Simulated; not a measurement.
# Sb2Ca4Ba2Cr2S4, BLYP: a self-consistent calculation at fixed positions

Program: an electronic-structure code (development build), plane waves with its own PAW datasets. The cell is a stack of two films. It was generated, and needn't be a real material.

## Input

Lengths are in Å, energies in eV and positions fractional. Keys for the starting density, mixing and convergence are left out.

```yaml
crystal:
  lattice:
    - [4.899865, 0.073333, -0.099152]
    - [-0.069206, -4.459241, 0.047576]
    - [-0.382873, -0.194669, 18.409704]
  atoms:
    - { symbol: Sb, position: [0.726981, 0.460057, 0.400306] }
    - { symbol: Ca, position: [0.220773, 0.9758, 0.379868] }
    - { symbol: Ca, position: [0.705667, 0.45709, 0.220755] }
    - { symbol: Ca, position: [0.214376, 0.483348, 0.055303] }
    - { symbol: Ca, position: [0.737339, 0.972944, 0.06035] }
    - { symbol: Sb, position: [0.217883, 0.969158, 0.189829] }
    - { symbol: Ba, position: [0.51282, 0.29904, 0.633623] }
    - { symbol: Ba, position: [0.010271, 0.797977, 0.816171] }
    - { symbol: Cr, position: [0.014899, 0.776816, 0.525988] }
    - { symbol: Cr, position: [0.509838, 0.294869, 0.926869] }
    - { symbol: S, position: [0.501972, 0.772665, 0.50541] }
    - { symbol: S, position: [0.016076, 0.284008, 0.947915] }
    - { symbol: S, position: [0.986966, 0.774864, 0.648813] }
    - { symbol: S, position: [0.478552, 0.279085, 0.802456] }
kpoints:
  mp_grid: { grid: [4, 4, 1], shift: [0.0, 0.0, 0.0] }
magnetization:
  spin_polarized: false
scf:
  occupations: { method: fermi_dirac, width: 0.0363 }
  lower_state_search: "off"
hamiltonian:
  pseudopotentials: { kind: paw }
  xc: blyp
basis:
  ecutwfc: 420
```

## Result

- Free energy: -42635.7005 eV per cell, -3045.4072 eV per atom (its zero depends on the PAW datasets)
- Energy extrapolated to zero smearing: -42635.6467 eV per cell
- Valence electrons: 142
- k-points at the start of the run: 10
- Spin: not polarised

Electrons near each atom are the smooth valence density's integral over a sphere (radii in Å: Sb 1.40, Ca 1.40, Ba 1.40, Cr 1.40, S 1.32). The spheres may overlap, only waves up to 11 Å⁻¹ are summed, and the values aren't ionic charges.

| Atom | Electrons |
|---|---|
| Sb 1 | 13.15 |
| Ca 2 | 8.42 |
| Ca 3 | 8.38 |
| Ca 4 | 8.72 |
| Ca 5 | 8.51 |
| Sb 6 | 13.23 |
| Ba 7 | 7.36 |
| Ba 8 | 7.36 |
| Cr 9 | 13.18 |
| Cr 10 | 13.19 |
| S 11 | 5.38 |
| S 12 | 5.50 |
| S 13 | 5.40 |
| S 14 | 5.39 |

Long-wave Fourier components of the smooth valence density, as its integral over the cell times exp(-iG·r), in electrons:

| h k l | d, Å | Re | Im |
|---|---|---|---|
| 0 0 1 | 18.395 | 0.76 | -8.86 |
| 0 0 2 | 9.198 | 17.7 | 2.53 |
| 0 0 3 | 6.132 | -10.5 | 2.73 |
| 1 0 0 | 4.895 | 0.98 | -0.96 |
| 1 0 -1 | 4.779 | -7.70 | -4.67 |
| 1 0 1 | 4.684 | -10.6 | -8.81 |
| 0 0 4 | 4.599 | -6.28 | 11.2 |
| 0 1 0 | 4.457 | -1.50 | -0.76 |
| 1 0 -2 | 4.396 | 10.1 | 12.7 |
| 0 1 1 | 4.352 | 4.79 | -27.8 |
| 0 1 -1 | 4.312 | -1.74 | -20.7 |
| 1 0 2 | 4.250 | -5.46 | -4.05 |
| 0 1 2 | 4.043 | 8.72 | -7.19 |
| 0 1 -2 | 3.979 | -20.1 | 13.5 |

This state isn't known to be the ground state.
